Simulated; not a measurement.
# F6Rb2Th, a composed functional: a self-consistent calculation at fixed positions

Program: an electronic-structure code (development build), plane waves with its own PAW datasets. The cell is disordered. It was generated, and needn't be a real material.

## Input

Lengths are in Å, energies in eV and positions fractional. Keys for the starting density, mixing and convergence are left out.

```yaml
crystal:
  lattice:
    - [5.855769, 0.968071, -0.445914]
    - [0.845795, 5.339506, -0.068392]
    - [-1.224829, 0.700259, 5.651737]
  atoms:
    - { symbol: F, position: [0.491958, 0.478154, 0.592941] }
    - { symbol: F, position: [0.006754, 0.052097, 0.023387] }
    - { symbol: F, position: [0.839537, 0.440111, 0.699892] }
    - { symbol: Rb, position: [0.781137, 0.059756, 0.45197] }
    - { symbol: Rb, position: [0.376402, 0.079961, 0.84526] }
    - { symbol: F, position: [0.035844, 0.540261, 0.591619] }
    - { symbol: F, position: [0.386575, 0.802908, 0.479761] }
    - { symbol: F, position: [0.462204, 0.505662, 0.121951] }
    - { symbol: Th, position: [0.980003, 0.518669, 0.136821] }
kpoints:
  mp_grid: { grid: [4, 4, 3], shift: [0.0, 0.0, 0.0] }
magnetization:
  spin_polarized: false
scf:
  occupations: { method: tetrahedron }
  lower_state_search: "off"
hamiltonian:
  pseudopotentials: { kind: paw }
  xc: { exchange: pbe, correlation: pbe }
basis:
  ecutwfc: 420
```

## Result

- Free energy: -24616.4861 eV per cell, -2735.1651 eV per atom (its zero depends on the PAW datasets)
- Valence electrons: 72
- k-points at the start of the run: 26
- Spin: not polarised

Electrons near each atom are the smooth valence density's integral over a sphere (radii in Å: F 0.96, Rb 1.40, Th 1.40). The spheres may overlap, only waves up to 11 Å⁻¹ are summed, and the values aren't ionic charges.

| Atom | Electrons |
|---|---|
| F 1 | 6.63 |
| F 2 | 6.64 |
| F 3 | 6.69 |
| Rb 4 | 7.50 |
| Rb 5 | 7.49 |
| F 6 | 6.70 |
| F 7 | 6.60 |
| F 8 | 6.62 |
| Th 9 | 8.30 |

Long-wave Fourier components of the smooth valence density, as its integral over the cell times exp(-iG·r), in electrons:

| h k l | d, Å | Re | Im |
|---|---|---|---|
| 0 0 1 | 5.543 | -5.93 | 4.73 |
| 1 0 0 | 5.389 | 2.59 | 0.31 |
| 0 1 0 | 5.056 | -12.6 | -2.08 |
| 1 0 -1 | 4.615 | 6.29 | -2.96 |
| 1 1 0 | 4.562 | 4.82 | -5.67 |
| 0 1 1 | 4.098 | 9.77 | -8.64 |
| 1 1 -1 | 3.709 | -7.16 | 4.48 |
| 0 1 -1 | 3.455 | 1.31 | -3.71 |
| 1 0 1 | 3.390 | 4.66 | -3.77 |
| 1 1 1 | 3.361 | 4.69 | -8.71 |
| 1 -1 0 | 3.177 | -4.80 | 0.97 |
| 1 -1 -1 | 3.171 | 3.77 | 0.28 |
| 1 0 -2 | 2.834 | -1.70 | 0.68 |
| 2 1 0 | 2.819 | -14.3 | 2.07 |

This state isn't known to be the ground state.
